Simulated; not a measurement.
# NSiH, BLYP: a self-consistent calculation at fixed positions

Program: an electronic-structure code (development build), plane waves with its own PAW datasets. The system is an isolated atom, molecule or cluster in a periodic box.

## Input

Lengths are in Å, energies in eV and positions fractional. Keys for the starting density, mixing and convergence are left out.

```yaml
crystal:
  lattice:
    - [13.615918, 0.0, 0.0]
    - [0.0, 13.779838, 0.0]
    - [0.0, 0.0, 11.838706]
  atoms:
    - { symbol: "N", position: [0.427399505, 0.422315314, 0.5084398] }
    - { symbol: Si, position: [0.491402714, 0.50644484, 0.502456971] }
    - { symbol: H, position: [0.572600495, 0.577684686, 0.4915602] }
kpoints:
  mp_grid: { grid: [1, 1, 1], shift: [0.0, 0.0, 0.0] }
magnetization:
  spin_polarized: false
scf:
  occupations: { method: fixed }
  lower_state_search: "off"
hamiltonian:
  pseudopotentials: { kind: paw }
  xc: blyp
basis:
  ecutwfc: 420
```

## Result

- Free energy: -1036.6259 eV per cell, -345.5420 eV per atom (its zero depends on the PAW datasets)
- Valence electrons: 10
- k-points at the start of the run: 1
- Spin: not polarised

Electrons near each atom are the smooth valence density's integral over a sphere (radii in Å: N 1.02, Si 1.40, H 0.66). The spheres may overlap, only waves up to 11 Å⁻¹ are summed, and the values aren't ionic charges.

| Atom | Electrons |
|---|---|
| N 1 | 4.84 |
| Si 2 | 4.62 |
| H 3 | 0.68 |

Long-wave Fourier components of the smooth valence density, as its integral over the cell times exp(-iG·r), in electrons:

| h k l | d, Å | Re | Im |
|---|---|---|---|
| 0 1 0 | 13.780 | -8.90 | -1.98 |
| 1 0 0 | 13.616 | -8.97 | -2.17 |
| 0 0 1 | 11.839 | -9.51 | 0.29 |
| 1 1 0 | 9.685 | 6.71 | 3.61 |
| 1 -1 0 | 9.685 | 9.28 | 0.16 |
| 0 1 1 | 8.980 | 8.61 | 1.66 |
| 0 1 -1 | 8.980 | 8.31 | 2.17 |
| 1 0 1 | 8.934 | 8.68 | 1.82 |
| 1 0 -1 | 8.934 | 8.38 | 2.33 |
| 1 1 1 | 7.496 | -6.62 | -3.29 |
| 1 1 -1 | 7.496 | -6.09 | -3.64 |
| 1 -1 1 | 7.496 | -8.84 | 0.13 |
| 1 -1 -1 | 7.496 | -8.85 | -0.41 |
| 0 2 0 | 6.890 | 6.07 | 3.24 |

This state isn't known to be the ground state.
